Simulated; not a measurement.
# Mo2Ni8, PBE: a self-consistent calculation at fixed positions

Program: an electronic-structure code (development build), plane waves with its own PAW datasets. The cell is disordered. It was generated, and needn't be a real material.

## Input

Lengths are in Å, energies in eV and positions fractional. Keys for the starting density, mixing and convergence are left out.

```yaml
crystal:
  lattice:
    - [5.248782, -0.137043, -0.23692]
    - [0.406571, 4.995446, 0.083283]
    - [-0.303856, 0.312089, 4.579303]
  atoms:
    - { symbol: Mo, position: [0.083969, 0.861316, 0.412596] }
    - { symbol: Mo, position: [0.336346, 0.33383, 0.434408] }
    - { symbol: Ni, position: [0.700574, 0.597231, 0.393461] }
    - { symbol: Ni, position: [0.924096, 0.309978, 0.156886] }
    - { symbol: Ni, position: [0.627456, 0.01572, 0.202941] }
    - { symbol: Ni, position: [0.288679, 0.041166, 0.863019] }
    - { symbol: Ni, position: [0.732753, 0.770622, 0.830261] }
    - { symbol: Ni, position: [0.518576, 0.410517, 0.947508] }
    - { symbol: Ni, position: [0.145354, 0.639107, 0.974503] }
    - { symbol: Ni, position: [0.921215, 0.265025, 0.677078] }
kpoints:
  mp_grid: { grid: [4, 4, 4], shift: [0.5, 0.5, 0.0] }
magnetization:
  spin_polarized: false
scf:
  occupations: { method: fermi_dirac }
  lower_state_search: "off"
hamiltonian:
  pseudopotentials: { kind: paw }
  xc: pbe
basis:
  ecutwfc: 420
```

## Result

- Free energy: -56624.9946 eV per cell, -5662.4995 eV per atom (its zero depends on the PAW datasets)
- Energy extrapolated to zero smearing: -56624.7773 eV per cell
- Valence electrons: 172
- k-points at the start of the run: 32
- Spin: not polarised

Electrons near each atom are the smooth valence density's integral over a sphere (radii in Å: Mo 1.40, Ni 1.38). The spheres may overlap, only waves up to 11 Å⁻¹ are summed, and the values aren't ionic charges.

| Atom | Electrons |
|---|---|
| Mo 1 | 12.76 |
| Mo 2 | 12.91 |
| Ni 3 | 18.34 |
| Ni 4 | 18.48 |
| Ni 5 | 18.28 |
| Ni 6 | 18.26 |
| Ni 7 | 17.89 |
| Ni 8 | 18.30 |
| Ni 9 | 18.23 |
| Ni 10 | 18.09 |

Long-wave Fourier components of the smooth valence density, as the integral over the cell of the density times exp(-iG·r), in electrons:

| h k l | d, Å | Re | Im |
|---|---|---|---|
| 1 0 0 | 5.212 | 4.51 | 16.4 |
| 0 1 0 | 4.987 | -9.34 | -8.84 |
| 0 0 1 | 4.554 | 23.6 | -0.23 |
| 1 1 0 | 3.724 | -7.52 | -11.5 |
| 1 0 -1 | 3.648 | -20.4 | -12.0 |
| 0 1 1 | 3.516 | -3.47 | 3.91 |
| 1 -1 0 | 3.494 | 3.01 | -6.27 |
| 1 0 1 | 3.246 | 3.78 | -4.86 |
| 0 1 -1 | 3.228 | 2.69 | -1.05 |
| 1 -1 -1 | 2.978 | -25.6 | -13.6 |
| 1 1 -1 | 2.911 | -10.6 | 14.5 |
| 1 1 1 | 2.855 | 10.7 | 13.5 |
| 2 0 0 | 2.606 | -10.6 | -11.0 |
| 1 -1 1 | 2.603 | -10.2 | 13.5 |

This state isn't known to be the ground state. Spin polarisation was switched off, and a magnetic state may lie much lower.
